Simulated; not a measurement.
# CdSnNa2S4, PBE: a self-consistent calculation at fixed positions

Program: an electronic-structure code (development build), plane waves with its own PAW datasets. The cell is strained, with displaced atoms. It was generated, and needn't be a real material.

## Input

Lengths are in Å, energies in eV and positions fractional. Keys for the starting density, mixing and convergence are left out.

```yaml
crystal:
  lattice:
    - [4.587188, 4.657879, 0.005684]
    - [4.603446, -4.673897, -0.006789]
    - [4.602904, -0.014212, -4.627499]
  atoms:
    - { symbol: Cd, position: [0.003163, 0.981473, 0.519395] }
    - { symbol: Sn, position: [0.240218, 0.748689, 0.979815] }
    - { symbol: Na, position: [0.828359, 0.220065, 0.955839] }
    - { symbol: Na, position: [0.498065, 0.493576, 0.507831] }
    - { symbol: S, position: [0.618308, 0.874112, 0.955666] }
    - { symbol: S, position: [0.142107, 0.354028, 0.065862] }
    - { symbol: S, position: [0.327284, 0.099646, 0.561854] }
    - { symbol: S, position: [0.927605, 0.692647, 0.419331] }
kpoints:
  mp_grid: { grid: [4, 4, 4], shift: [0.5, 0.0, 0.0] }
magnetization:
  spin_polarized: false
scf:
  occupations: { method: fermi_dirac }
  lower_state_search: "off"
hamiltonian:
  pseudopotentials: { kind: paw }
  xc: pbe
basis:
  ecutwfc: 420
```

## Result

- Free energy: -20865.3111 eV per cell, -2608.1639 eV per atom (its zero depends on the PAW datasets)
- Energy extrapolated to zero smearing: -20865.3111 eV per cell
- Valence electrons: 76
- k-points at the start of the run: 32
- Spin: not polarised

Electrons near each atom are the smooth valence density's integral over a sphere (radii in Å: Cd 1.40, Sn 1.40, Na 1.40, S 1.32). The spheres may overlap, only waves up to 11 Å⁻¹ are summed, and the values aren't ionic charges.

| Atom | Electrons |
|---|---|
| Cd 1 | 19.00 |
| Sn 2 | 12.46 |
| Na 3 | 8.24 |
| Na 4 | 8.32 |
| S 5 | 5.38 |
| S 6 | 5.45 |
| S 7 | 5.46 |
| S 8 | 5.42 |

Long-wave Fourier components of the smooth valence density, as the integral over the cell of the density times exp(-iG·r), in electrons:

| h k l | d, Å | Re | Im |
|---|---|---|---|
| 0 1 1 | 5.359 | -8.08 | 7.03 |
| 0 1 0 | 5.343 | 13.3 | 6.50 |
| 1 0 0 | 5.341 | 15.3 | -7.30 |
| 1 0 1 | 5.337 | -7.54 | -4.57 |
| 1 -1 0 | 4.666 | 9.37 | 1.72 |
| 0 0 1 | 4.627 | -5.82 | 4.81 |
| 1 1 1 | 4.595 | -5.81 | 1.75 |
| 1 -1 -1 | 3.290 | -33.8 | 17.9 |
| 1 -1 1 | 3.281 | -35.4 | 16.3 |
| 0 2 1 | 3.280 | -34.2 | 4.81 |
| 2 0 1 | 3.268 | -34.9 | -6.60 |
| 1 1 2 | 3.263 | 25.2 | 2.67 |
| 1 1 0 | 3.258 | 25.0 | 0.76 |
| 1 -2 -1 | 2.813 | -11.5 | 5.20 |

This state isn't known to be the ground state.
